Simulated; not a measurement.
# Ca2Cu4O6, PBE +U: a self-consistent calculation at fixed positions

Program: an electronic-structure code (development build), plane waves with its own PAW datasets. The cell matches entry 2002243 of the Crystallography Open Database, at 0.990 times its volume per atom.

## Input

Lengths are in Å, energies in eV and positions fractional. Keys for the starting density, mixing and convergence are left out.

```yaml
crystal:
  lattice:
    - [9.81561714, 0.0, 0.0]
    - [0.0, 4.09565344, 0.0]
    - [0.0, 0.0, 3.45788746]
  atoms:
    - { symbol: Ca, position: [0.25, 0.25, 0.3433] }
    - { symbol: Ca, position: [0.75, 0.75, 0.6567] }
    - { symbol: Cu, position: [0.084, 0.75, 0.8466], spin: 1.0 }
    - { symbol: Cu, position: [0.416, 0.75, 0.8466], spin: 1.0 }
    - { symbol: Cu, position: [0.584, 0.25, 0.1534], spin: -1.0 }
    - { symbol: Cu, position: [0.916, 0.25, 0.1534], spin: -1.0 }
    - { symbol: O, position: [0.079, 0.25, 0.871] }
    - { symbol: O, position: [0.421, 0.25, 0.871] }
    - { symbol: O, position: [0.579, 0.75, 0.129] }
    - { symbol: O, position: [0.921, 0.75, 0.129] }
    - { symbol: O, position: [0.25, 0.75, 0.585] }
    - { symbol: O, position: [0.75, 0.25, 0.415] }
kpoints:
  mp_grid: { grid: [2, 5, 5], shift: [0.5, 0.0, 0.5] }
magnetization:
  spin_polarized: true
scf:
  occupations: { method: fermi_dirac }
hamiltonian:
  pseudopotentials: { kind: paw }
  xc: pbe
  hubbard:
    projectors: all-electron-ortho-atomic
    sites: [{ species: Cu, l: d, u_eff: 2.01 }]
basis:
  ecutwfc: 420
```

## Result

- Free energy: -33538.3866 eV per cell, -2794.8656 eV per atom (its zero depends on the PAW datasets)
- Energy extrapolated to zero smearing: -33538.3268 eV per cell
- Valence electrons: 132
- k-points at the start of the run: 9
- Spin: collinear, with every site's spin moment under 0.01 μB

Electrons near each atom are the smooth valence density's integral over a sphere (radii in Å: Ca 1.40, Cu 1.40, O 0.95). The spheres may overlap, only waves up to 11 Å⁻¹ are summed, and the values aren't ionic charges.

| Atom | Electrons |
|---|---|
| Ca 1 | 8.83 |
| Ca 2 | 8.83 |
| Cu 3 | 19.13 |
| Cu 4 | 19.13 |
| Cu 5 | 19.13 |
| Cu 6 | 19.13 |
| O 7 | 5.65 |
| O 8 | 5.65 |
| O 9 | 5.65 |
| O 10 | 5.65 |
| O 11 | 5.72 |
| O 12 | 5.72 |

Long-wave Fourier components of the smooth valence density, as its integral over the cell times exp(-iG·r), in electrons:

| h k l | d, Å | Re | Im |
|---|---|---|---|
| 2 0 0 | 4.908 | 18.9 | 0.00 |
| 1 1 0 | 3.780 | 18.9 | 0.00 |
| 1 -1 0 | 3.780 | -18.9 | 0.00 |
| 0 0 1 | 3.458 | 32.8 | 0.00 |
| 1 0 1 | 3.261 | 26.0 | 0.00 |
| 1 0 -1 | 3.261 | -26.0 | 0.00 |
| 2 0 1 | 2.827 | 35.6 | 0.00 |
| 2 0 -1 | 2.827 | 35.6 | 0.00 |
| 0 1 1 | 2.642 | -45.5 | 0.00 |
| 0 1 -1 | 2.642 | 45.5 | 0.00 |
| 3 1 0 | 2.556 | 39.5 | 0.00 |
| 3 -1 0 | 2.556 | -39.5 | 0.00 |
| 1 1 1 | 2.551 | 8.71 | 0.00 |
| 1 1 -1 | 2.551 | 8.71 | 0.00 |

This state isn't known to be the ground state.
